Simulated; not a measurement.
# Te2Th2O2, a composed functional: a self-consistent calculation at fixed positions

Program: an electronic-structure code (development build), plane waves with its own PAW datasets. The cell is a known structure type with other elements put in, at an estimated volume, with no exact symmetry. It was generated, and needn't be a real material.

## Input

Lengths are in Å, energies in eV and positions fractional. Keys for the starting density, mixing and convergence are left out.

```yaml
crystal:
  lattice:
    - [4.10380994, -0.02829898, -0.02087696]
    - [-0.02829898, 4.10024065, -0.068315]
    - [-0.03822484, -0.12507982, 7.46232654]
  atoms:
    - { symbol: Te, position: [0.252229, 0.300341, 0.615955] }
    - { symbol: Te, position: [0.725103, 0.762645, 0.351481] }
    - { symbol: Th, position: [0.186736, 0.231881, 0.132318] }
    - { symbol: Th, position: [0.736037, 0.708892, 0.804371] }
    - { symbol: O, position: [0.772161, 0.299518, 0.979569] }
    - { symbol: O, position: [0.192074, 0.773108, 0.990296] }
kpoints:
  mp_grid: { grid: [5, 5, 3], shift: [0.5, 0.0, 0.0] }
magnetization:
  spin_polarized: false
scf:
  occupations: { method: fermi_dirac }
  lower_state_search: "off"
hamiltonian:
  pseudopotentials: { kind: paw }
  xc: { exchange: r2scan, correlation: pbesol }
basis:
  ecutwfc: 500
```

## Result

- Free energy: -41680.2188 eV per cell, -6946.7031 eV per atom (its zero depends on the PAW datasets)
- Energy extrapolated to zero smearing: -41680.2187 eV per cell
- Valence electrons: 68
- k-points at the start of the run: 38
- Spin: not polarised

Electrons near each atom are the smooth valence density's integral over a sphere (radii in Å: Te 1.40, Th 1.40, O 0.95). The spheres may overlap, only waves up to 11 Å⁻¹ are summed, and the values aren't ionic charges.

| Atom | Electrons |
|---|---|
| Te 1 | 14.38 |
| Te 2 | 14.32 |
| Th 3 | 8.77 |
| Th 4 | 8.65 |
| O 5 | 5.92 |
| O 6 | 5.86 |

Long-wave Fourier components of the smooth valence density, as its integral over the cell times exp(-iG·r), in electrons:

| h k l | d, Å | Re | Im |
|---|---|---|---|
| 0 0 1 | 7.459 | 1.68 | 1.01 |
| 1 0 0 | 4.103 | 2.50 | 0.59 |
| 0 1 0 | 4.098 | -4.49 | 0.60 |
| 0 0 2 | 3.729 | 2.91 | -0.57 |
| 0 1 -1 | 3.644 | -6.20 | 4.54 |
| 1 0 -1 | 3.611 | -2.29 | 0.90 |
| 1 0 1 | 3.579 | 12.0 | -0.06 |
| 0 1 1 | 3.542 | 8.58 | -5.13 |
| 1 -1 0 | 2.920 | 16.5 | 2.34 |
| 1 1 0 | 2.880 | -15.7 | -1.65 |
| 0 1 -2 | 2.805 | 21.2 | -7.72 |
| 1 0 -2 | 2.775 | 25.3 | -3.36 |
| 1 0 2 | 2.745 | -19.7 | -7.74 |
| 1 -1 1 | 2.735 | -14.7 | -6.85 |

This state isn't known to be the ground state.
